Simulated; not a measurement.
# Os4B8, PBE: a self-consistent calculation at fixed positions

Program: an electronic-structure code (development build), plane waves with its own PAW datasets. The cell is strained, with displaced atoms. It was generated, and needn't be a real material.

## Input

Lengths are in Å, energies in eV and positions fractional. Keys for the starting density, mixing and convergence are left out.

```yaml
crystal:
  lattice:
    - [4.797302, -0.104297, 0.00605]
    - [-0.1279, 5.673959, -0.068382]
    - [0.00529, -0.048763, 4.087913]
  atoms:
    - { symbol: Os, position: [0.262678, 0.123352, 0.139515] }
    - { symbol: Os, position: [0.253718, 0.643863, 0.148059] }
    - { symbol: Os, position: [0.734239, 0.373048, 0.850997] }
    - { symbol: Os, position: [0.772521, 0.871342, 0.852262] }
    - { symbol: B, position: [0.065828, 0.12346, 0.647524] }
    - { symbol: B, position: [0.054761, 0.64266, 0.655818] }
    - { symbol: B, position: [0.444782, 0.099382, 0.647346] }
    - { symbol: B, position: [0.434913, 0.627128, 0.650853] }
    - { symbol: B, position: [0.56741, 0.369028, 0.366436] }
    - { symbol: B, position: [0.581273, 0.875648, 0.387925] }
    - { symbol: B, position: [0.939938, 0.362418, 0.375114] }
    - { symbol: B, position: [0.954666, 0.862525, 0.359307] }
kpoints:
  mp_grid: { grid: [4, 3, 5], shift: [0.0, 0.5, 0.5] }
magnetization:
  spin_polarized: false
scf:
  occupations: { method: fermi_dirac }
  lower_state_search: "off"
hamiltonian:
  pseudopotentials: { kind: paw }
  xc: pbe
basis:
  ecutwfc: 420
```

## Result

- Free energy: -46786.8793 eV per cell, -3898.9066 eV per atom (its zero depends on the PAW datasets)
- Energy extrapolated to zero smearing: -46786.8188 eV per cell
- Valence electrons: 88
- k-points at the start of the run: 31
- Spin: not polarised

Electrons near each atom are the smooth valence density's integral over a sphere (radii in Å: Os 1.40, B 1.15). The spheres may overlap, only waves up to 11 Å⁻¹ are summed, and the values aren't ionic charges.

| Atom | Electrons |
|---|---|
| Os 1 | 15.33 |
| Os 2 | 15.33 |
| Os 3 | 15.33 |
| Os 4 | 15.50 |
| B 5 | 3.32 |
| B 6 | 3.41 |
| B 7 | 3.39 |
| B 8 | 3.30 |
| B 9 | 3.30 |
| B 10 | 3.40 |
| B 11 | 3.19 |
| B 12 | 3.48 |

Long-wave Fourier components of the smooth valence density, as the integral over the cell of the density times exp(-iG·r), in electrons:

| h k l | d, Å | Re | Im |
|---|---|---|---|
| 0 1 0 | 5.669 | 1.75 | 1.70 |
| 1 0 0 | 4.794 | -0.54 | -0.01 |
| 0 0 1 | 4.087 | 18.1 | 1.14 |
| 1 -1 0 | 3.743 | 0.21 | -3.73 |
| 1 1 0 | 3.583 | 2.31 | 1.14 |
| 0 1 -1 | 3.353 | 0.00 | 0.61 |
| 0 1 1 | 3.278 | 1.06 | -0.24 |
| 1 0 1 | 3.113 | -26.7 | -0.01 |
| 1 0 -1 | 3.107 | 26.1 | -1.74 |
| 0 2 0 | 2.834 | -2.86 | 0.29 |
| 1 -1 1 | 2.784 | 1.08 | 0.07 |
| 1 -1 -1 | 2.737 | 0.17 | -3.75 |
| 1 1 -1 | 2.713 | 1.84 | 0.02 |
| 1 1 1 | 2.676 | -0.19 | 0.84 |

This state isn't known to be the ground state.
